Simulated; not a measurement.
# TbSe, r2SCAN with spin-orbit coupling: a self-consistent calculation at fixed positions

Program: an electronic-structure code (development build), plane waves with its own PAW datasets. The cell is a known structure type with other elements put in, at an estimated volume. It was generated, and needn't be a real material.

## Input

Lengths are in Å, energies in eV and positions fractional. Keys for the starting density, mixing and convergence are left out.

```yaml
crystal:
  lattice:
    - [0.0, 2.975441, 2.975441]
    - [2.975441, 0.0, 2.975441]
    - [2.975441, 2.975441, 0.0]
  atoms:
    - { symbol: Tb, position: [0.0, 0.0, 0.0], spin: 6, spin_axis: [0.0, 0.70711, 0.70711] }
    - { symbol: Se, position: [0.5, 0.5, 0.5] }
kpoints:
  mp_grid: { grid: [5, 5, 5], shift: [0.0, 0.0, 0.0] }
magnetization:
  noncollinear: true
  spin_orbit: true
scf:
  occupations: { method: fermi_dirac }
hamiltonian:
  pseudopotentials: { kind: paw_fr }
  xc: r2scan
basis:
  ecutwfc: 500
```

## Result

- Free energy: -15416.3432 eV per cell, -7708.1716 eV per atom (its zero depends on the PAW datasets)
- Energy extrapolated to zero smearing: -15416.3004 eV per cell
- Valence electrons: 35
- k-points at the start of the run: 27
- Spin: spinor wavefunctions
- Total spin moment of the cell: about (0.0, 4.0, 4.0) μB

Electrons near each atom are the smooth valence density's integral over a sphere (radii in Å: Tb 1.40, Se 1.40). The spheres may overlap, only waves up to 11 Å⁻¹ are summed, and the values aren't ionic charges. The spin moments are the program's own, under a smooth weight round each atom that overlaps its neighbours', so an atom can show some of a neighbour's spin and they needn't add up to the total.

| Atom | Electrons | Spin moment (x, y, z), μB |
|---|---|---|
| Tb 1 | 16.73 | 0.00, 3.88, 3.88 |
| Se 2 | 15.25 | 0.00, -0.01, -0.01 |

Long-wave Fourier components of the smooth valence density, as its integral over the cell times exp(-iG·r), in electrons:

| h k l | d, Å | Re | Im |
|---|---|---|---|
| 0 0 1 | 3.436 | 0.83 | 0.00 |
| 0 1 0 | 3.436 | 0.83 | 0.00 |
| 1 0 0 | 3.436 | 0.83 | 0.00 |
| 1 1 1 | 3.436 | 0.83 | 0.00 |
| 0 1 1 | 2.975 | 22.3 | 0.00 |
| 1 0 1 | 2.975 | 22.3 | 0.00 |
| 1 1 0 | 2.975 | 22.3 | 0.00 |
| 0 1 -1 | 2.104 | 16.4 | 0.00 |
| 1 0 -1 | 2.104 | 16.4 | 0.00 |
| 1 1 2 | 2.104 | 16.4 | 0.00 |
| 1 2 1 | 2.104 | 16.4 | 0.00 |
| 1 -1 0 | 2.104 | 16.4 | 0.00 |
| 2 1 1 | 2.104 | 16.4 | 0.00 |
| 0 1 2 | 1.794 | -0.30 | 0.00 |

This state isn't known to be the ground state. An open f shell has many self-consistent states, and a run often ends in a higher one.
